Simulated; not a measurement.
# TiC3O3, a composed functional: a self-consistent calculation at fixed positions

Program: an electronic-structure code (development build), plane waves with its own PAW datasets. The system is an isolated atom, molecule or cluster in a periodic box.

## Input

Lengths are in Å, energies in eV and positions fractional. Keys for the starting density, mixing and convergence are left out.

```yaml
crystal:
  lattice:
    - [17.808491, 0.0, 0.0]
    - [0.0, 17.109629, 0.0]
    - [0.0, 0.0, 14.838109]
  atoms:
    - { symbol: Ti, position: [0.496104739, 0.46851653, 0.505551001], spin: 1 }
    - { symbol: C, position: [0.482567326, 0.591412098, 0.441328981] }
    - { symbol: O, position: [0.481594378, 0.651799912, 0.401504962] }
    - { symbol: C, position: [0.606480337, 0.425748933, 0.563918446] }
    - { symbol: O, position: [0.665464389, 0.408193664, 0.598495038] }
    - { symbol: C, position: [0.386543535, 0.382718109, 0.512125477] }
    - { symbol: O, position: [0.334535611, 0.348200088, 0.513226489] }
kpoints:
  mp_grid: { grid: [1, 1, 1], shift: [0.0, 0.0, 0.0] }
magnetization:
  spin_polarized: true
scf:
  occupations: { method: fermi_dirac, width: 0.0134 }
hamiltonian:
  pseudopotentials: { kind: paw }
  xc: { exchange: r2scan, correlation: pbe }
basis:
  ecutwfc: 500
```

## Result

- Free energy: -4957.4297 eV per cell, -708.2042 eV per atom (its zero depends on the PAW datasets)
- Energy extrapolated to zero smearing: -4957.4297 eV per cell
- Valence electrons: 42
- k-points at the start of the run: 1
- Spin: collinear
- Total spin moment of the cell: about 4.0 μB

Electrons near each atom are the smooth valence density's integral over a sphere (radii in Å: Ti 1.40, C 1.06, O 0.95). The spheres may overlap, only waves up to 11 Å⁻¹ are summed, and the values aren't ionic charges. The spin moments are the program's own, from other spheres that don't overlap.

| Atom | Electrons | Spin moment, μB |
|---|---|---|
| Ti 1 | 10.64 | 1.64 |
| C 2 | 4.53 | 0.04 |
| O 3 | 5.93 | 0.09 |
| C 4 | 4.46 | 0.05 |
| O 5 | 5.90 | 0.10 |
| C 6 | 4.99 | 0.01 |
| O 7 | 6.10 | 0.05 |

Long-wave Fourier components of the smooth valence density, as its integral over the cell times exp(-iG·r), in electrons:

| h k l | d, Å | Re | Im |
|---|---|---|---|
| 1 0 0 | 17.808 | -33.6 | -1.42 |
| 0 1 0 | 17.110 | -33.0 | -7.75 |
| 0 0 1 | 14.838 | -38.3 | 1.32 |
| 1 1 0 | 12.338 | 25.7 | 2.02 |
| 1 -1 0 | 12.338 | 28.1 | -3.34 |
| 1 0 1 | 11.400 | 26.8 | 3.39 |
| 1 0 -1 | 11.400 | 34.6 | 1.35 |
| 0 1 1 | 11.210 | 37.1 | 5.92 |
| 0 1 -1 | 11.210 | 23.4 | 9.83 |
| 1 1 1 | 9.487 | -25.0 | -2.20 |
| 1 1 -1 | 9.487 | -20.8 | -4.64 |
| 1 -1 1 | 9.487 | -18.0 | 1.93 |
| 1 -1 -1 | 9.487 | -35.4 | 4.12 |
| 2 0 0 | 8.904 | 16.0 | 2.62 |

This state isn't known to be the ground state.
